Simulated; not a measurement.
# Cs2La2Zn2P6, PBE: a self-consistent calculation at fixed positions

Program: an electronic-structure code (development build), plane waves with its own PAW datasets. The cell is a crystal's, with a point defect. It was generated, and needn't be a real material.

## Input

Lengths are in Å, energies in eV and positions fractional. Keys for the starting density, mixing and convergence are left out.

```yaml
crystal:
  lattice:
    - [4.050693, -0.007782, -0.0033]
    - [2.040305, -7.788809, -0.025687]
    - [0.008743, -0.033127, -10.712923]
  atoms:
    - { symbol: Cs, position: [0.790344, 0.490694, 0.7349] }
    - { symbol: Cs, position: [0.237474, 0.499684, 0.223242] }
    - { symbol: La, position: [0.036708, 0.970184, 0.99492] }
    - { symbol: La, position: [0.034978, 0.980149, 0.487558] }
    - { symbol: Zn, position: [0.456838, 0.08371, 0.745767] }
    - { symbol: P, position: [0.539743, 0.929969, 0.285633] }
    - { symbol: P, position: [0.362625, 0.244234, 0.929005] }
    - { symbol: P, position: [0.611277, 0.797877, 0.456737] }
    - { symbol: P, position: [0.619232, 0.760489, 0.033198] }
    - { symbol: P, position: [0.419778, 0.246694, 0.555689] }
    - { symbol: P, position: [0.055697, 0.890116, 0.744521] }
    - { symbol: Zn, position: [0.974142, 0.124195, 0.2783] }
kpoints:
  mp_grid: { grid: [5, 3, 2], shift: [0.0, 0.0, 0.5] }
magnetization:
  spin_polarized: true
scf:
  occupations: { method: gaussian, width: 0.2183 }
hamiltonian:
  pseudopotentials: { kind: paw }
  xc: pbe
total_charge: -1
basis:
  ecutwfc: 420
```

## Result

- Free energy: -35008.1878 eV per cell, -2917.3490 eV per atom (its zero depends on the PAW datasets)
- Energy extrapolated to zero smearing: -35008.1040 eV per cell
- Valence electrons: 95
- k-points at the start of the run: 15
- Spin: collinear, with every site's spin moment under 0.01 μB

Electrons near each atom are the smooth valence density's integral over a sphere (radii in Å: Cs 1.40, La 1.40, Zn 1.40, P 1.39). The spheres may overlap, only waves up to 11 Å⁻¹ are summed, and the values aren't ionic charges.

| Atom | Electrons |
|---|---|
| Cs 1 | 6.73 |
| Cs 2 | 6.72 |
| La 3 | 8.43 |
| La 4 | 8.68 |
| Zn 5 | 11.46 |
| P 6 | 4.69 |
| P 7 | 4.35 |
| P 8 | 4.99 |
| P 9 | 4.47 |
| P 10 | 4.34 |
| P 11 | 4.48 |
| Zn 12 | 11.37 |

Long-wave Fourier components of the smooth valence density, as its integral over the cell times exp(-iG·r), in electrons:

| h k l | d, Å | Re | Im |
|---|---|---|---|
| 0 0 1 | 10.713 | -3.01 | 1.44 |
| 0 1 0 | 7.785 | 30.2 | -6.78 |
| 0 1 1 | 6.316 | -1.54 | 2.73 |
| 0 1 -1 | 6.279 | -6.39 | 1.38 |
| 0 0 2 | 5.356 | -11.8 | 3.94 |
| 0 1 2 | 4.426 | 5.58 | 19.5 |
| 0 1 -2 | 4.400 | 2.14 | 4.02 |
| 1 1 0 | 3.924 | 0.92 | -2.67 |
| 1 0 0 | 3.917 | 4.59 | -3.88 |
| 0 2 0 | 3.892 | 16.3 | -7.10 |
| 1 1 1 | 3.688 | -3.98 | -11.3 |
| 1 1 -1 | 3.681 | 1.93 | 13.9 |
| 1 0 1 | 3.678 | -1.07 | -15.1 |
| 1 0 -1 | 3.678 | 0.28 | 11.3 |

This state isn't known to be the ground state.
